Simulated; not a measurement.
# Er2, PBE: a self-consistent calculation at fixed positions

Program: an electronic-structure code (development build), plane waves with its own PAW datasets. The cell matches entry 9008496 of the Crystallography Open Database, at 1.045 times its volume per atom.

## Input

Lengths are in Å, energies in eV and positions fractional. Keys for the starting density, mixing and convergence are left out.

```yaml
crystal:
  lattice:
    - [1.801375, 3.120073, 0.0]
    - [-1.801375, 3.120073, 0.0]
    - [0.0, 0.0, 5.673064]
  atoms:
    - { symbol: Er, position: [0.33333, 0.33334, 0.25] }
    - { symbol: Er, position: [0.66666, 0.66667, 0.75] }
kpoints:
  mp_grid: { grid: [6, 6, 3], shift: [0.0, 0.0, 0.5] }
magnetization:
  spin_polarized: false
scf:
  occupations: { method: fermi_dirac }
  lower_state_search: "off"
hamiltonian:
  pseudopotentials: { kind: paw }
  xc: pbe
basis:
  ecutwfc: 420
```

## Result

- Free energy: -24172.2934 eV per cell, -12086.1467 eV per atom (its zero depends on the PAW datasets)
- Energy extrapolated to zero smearing: -24171.7501 eV per cell
- Valence electrons: 44
- k-points at the start of the run: 14
- Spin: not polarised

Electrons near each atom are the smooth valence density's integral over a sphere (radii in Å: Er 1.40). The spheres may overlap, only waves up to 11 Å⁻¹ are summed, and the values aren't ionic charges.

| Atom | Electrons |
|---|---|
| Er 1 | 20.01 |
| Er 2 | 20.01 |

Long-wave Fourier components of the smooth valence density, as its integral over the cell times exp(-iG·r), in electrons:

| h k l | d, Å | Re | Im |
|---|---|---|---|
| 0 1 0 | 3.120 | -14.8 | 0.00 |
| 1 1 0 | 3.120 | -14.8 | 0.00 |
| 1 0 0 | 3.120 | -14.8 | 0.00 |
| 0 0 2 | 2.837 | -28.0 | 0.00 |
| 0 1 1 | 2.734 | -23.7 | 0.00 |
| 0 1 -1 | 2.734 | 23.7 | 0.00 |
| 1 1 1 | 2.734 | 23.7 | 0.00 |
| 1 1 -1 | 2.734 | -23.7 | 0.00 |
| 1 0 1 | 2.734 | -23.7 | 0.00 |
| 1 0 -1 | 2.734 | 23.7 | 0.00 |
| 0 1 2 | 2.099 | 10.9 | 0.00 |
| 0 1 -2 | 2.099 | 10.9 | 0.00 |
| 1 1 2 | 2.099 | 10.9 | 0.00 |
| 1 1 -2 | 2.099 | 10.9 | 0.00 |

This state isn't known to be the ground state.
